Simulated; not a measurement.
# In2Se4Eu2, a composed functional: a self-consistent calculation at fixed positions

Program: an electronic-structure code (development build), plane waves with its own PAW datasets. The cell is a known structure type with other elements put in, at an estimated volume. It was generated, and needn't be a real material.

## Input

Lengths are in Å, energies in eV and positions fractional. Keys for the starting density, mixing and convergence are left out.

```yaml
crystal:
  lattice:
    - [-4.114818, 4.114818, 3.486675]
    - [4.114818, -4.114818, 3.486675]
    - [4.114818, 4.114818, -3.486675]
  atoms:
    - { symbol: In, position: [0.75, 0.25, 0.5] }
    - { symbol: In, position: [0.25, 0.75, 0.5] }
    - { symbol: Se, position: [0.674, 0.174, 0.848] }
    - { symbol: Se, position: [0.174, 0.326, 0.5] }
    - { symbol: Se, position: [0.326, 0.826, 0.152] }
    - { symbol: Se, position: [0.826, 0.674, 0.5] }
    - { symbol: Eu, position: [0.25, 0.25, 0.0] }
    - { symbol: Eu, position: [0.75, 0.75, 0.0] }
kpoints:
  mp_grid: { grid: [4, 4, 3], shift: [0.0, 0.0, 0.0] }
magnetization:
  spin_polarized: false
scf:
  occupations: { method: fermi_dirac, width: 0.0388 }
  lower_state_search: "off"
hamiltonian:
  pseudopotentials: { kind: paw }
  xc: { exchange: { pbe: 0.22, b88: 0.78 }, correlation: pbesol }
basis:
  ecutwfc: 420
```

## Result

- Free energy: -50775.9990 eV per cell, -6346.9999 eV per atom (its zero depends on the PAW datasets)
- Energy extrapolated to zero smearing: -50775.8987 eV per cell
- Valence electrons: 124
- k-points at the start of the run: 17
- Spin: not polarised

Electrons near each atom are the smooth valence density's integral over a sphere (radii in Å: In 1.40, Se 1.40, Eu 1.40). The spheres may overlap, only waves up to 11 Å⁻¹ are summed, and the values aren't ionic charges.

| Atom | Electrons |
|---|---|
| In 1 | 11.51 |
| In 2 | 11.51 |
| Se 3 | 14.98 |
| Se 4 | 14.99 |
| Se 5 | 14.98 |
| Se 6 | 14.99 |
| Eu 7 | 14.71 |
| Eu 8 | 14.71 |

Long-wave Fourier components of the smooth valence density, as its integral over the cell times exp(-iG·r), in electrons:

| h k l | d, Å | Re | Im |
|---|---|---|---|
| 0 0 1 | 5.819 | -5.71 | 0.00 |
| 1 -1 0 | 5.819 | -5.72 | 0.00 |
| 1 -1 1 | 4.115 | 13.3 | 0.00 |
| 1 -1 -1 | 4.115 | 13.3 | 0.00 |
| 1 1 -1 | 3.487 | 9.34 | 0.00 |
| 0 1 1 | 3.255 | 33.3 | 0.00 |
| 0 1 -2 | 3.255 | -33.3 | 0.00 |
| 1 0 1 | 3.255 | -33.3 | 0.00 |
| 1 0 -2 | 3.255 | 33.3 | 0.00 |
| 1 -2 0 | 3.255 | -33.3 | 0.00 |
| 1 -2 1 | 3.255 | 33.3 | 0.00 |
| 2 -1 0 | 3.255 | 33.3 | 0.00 |
| 2 -1 -1 | 3.255 | -33.3 | 0.00 |
| 0 2 -1 | 2.991 | -13.3 | 0.00 |

A later search on this cell and these settings reached a state 1.6 meV per atom lower, so the state above isn't the ground state.
